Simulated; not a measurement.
# GeMnF6, PBE +U: a self-consistent calculation at fixed positions

Program: an electronic-structure code (development build), plane waves with its own PAW datasets. The cell is a known structure type with other elements put in, then strained and with its atoms displaced. It was generated, and needn't be a real material.

## Input

Lengths are in Å, energies in eV and positions fractional. Keys for the starting density, mixing and convergence are left out.

```yaml
crystal:
  lattice:
    - [2.539138, 4.393102, -0.095407]
    - [-2.611953, 4.435142, -0.084214]
    - [0.014523, -3.033073, 4.731499]
  atoms:
    - { symbol: Ge, position: [0.980937, 0.979855, 0.97901] }
    - { symbol: Mn, position: [0.493549, 0.488114, 0.494908], spin: 4.5 }
    - { symbol: F, position: [0.440751, 0.799186, 0.256432] }
    - { symbol: F, position: [0.017419, 0.432294, 0.249399] }
    - { symbol: F, position: [0.823597, 0.003765, 0.2514] }
    - { symbol: F, position: [0.573767, 0.210275, 0.77533] }
    - { symbol: F, position: [0.976591, 0.592675, 0.760594] }
    - { symbol: F, position: [0.182518, 0.985051, 0.741876] }
kpoints:
  mp_grid: { grid: [4, 4, 4], shift: [0.5, 0.0, 0.0] }
magnetization:
  spin_polarized: true
scf:
  occupations: { method: fermi_dirac }
hamiltonian:
  pseudopotentials: { kind: paw }
  xc: pbe
  hubbard:
    sites: [{ species: Mn, l: d, u_eff: 6.28 }]
    projectors: all-electron-ortho-atomic
basis:
  ecutwfc: 420
```

## Result

- Free energy: -13043.6278 eV per cell, -1630.4535 eV per atom (its zero depends on the PAW datasets)
- Energy extrapolated to zero smearing: -13043.6278 eV per cell
- Valence electrons: 71
- k-points at the start of the run: 32
- Spin: collinear
- Total spin moment of the cell: about 5.0 μB

Electrons near each atom are the smooth valence density's integral over a sphere (radii in Å: Ge 1.40, Mn 1.40, F 0.96). The spheres may overlap, only waves up to 11 Å⁻¹ are summed, and the values aren't ionic charges. The spin moments are the program's own, from other spheres that don't overlap.

| Atom | Electrons | Spin moment, μB |
|---|---|---|
| Ge 1 | 13.47 | 0.00 |
| Mn 2 | 13.42 | 4.39 |
| F 3 | 6.63 | 0.00 |
| F 4 | 6.64 | 0.01 |
| F 5 | 6.65 | 0.00 |
| F 6 | 6.67 | 0.01 |
| F 7 | 6.72 | 0.00 |
| F 8 | 6.64 | 0.01 |

Eigenvalues of the Hubbard occupation matrices (spin up; spin down):

- Mn 2 3d: 1.00 1.00 1.00 1.00 1.00; 0.01 0.01 0.01 0.03 0.04

Long-wave Fourier components of the smooth valence density, as its integral over the cell times exp(-iG·r), in electrons:

| h k l | d, Å | Re | Im |
|---|---|---|---|
| 0 0 1 | 4.669 | -0.22 | 0.88 |
| 1 1 -1 | 4.256 | 4.52 | 0.45 |
| 0 1 0 | 4.248 | 4.03 | 1.69 |
| 1 0 0 | 4.183 | 5.28 | 1.41 |
| 0 1 -1 | 3.802 | 16.2 | -0.67 |
| 1 0 -1 | 3.777 | 16.9 | 0.78 |
| 1 1 0 | 3.667 | 17.4 | 4.38 |
| 1 1 -2 | 2.797 | 24.1 | 0.48 |
| 0 1 1 | 2.738 | 22.1 | 2.58 |
| 1 0 1 | 2.712 | 21.7 | 3.67 |
| 1 -1 0 | 2.575 | 7.32 | -1.25 |
| 1 2 -1 | 2.572 | 3.63 | 4.08 |
| 2 1 -1 | 2.536 | 3.14 | 3.50 |
| 0 1 -2 | 2.393 | -5.26 | -1.91 |

This state isn't known to be the ground state.
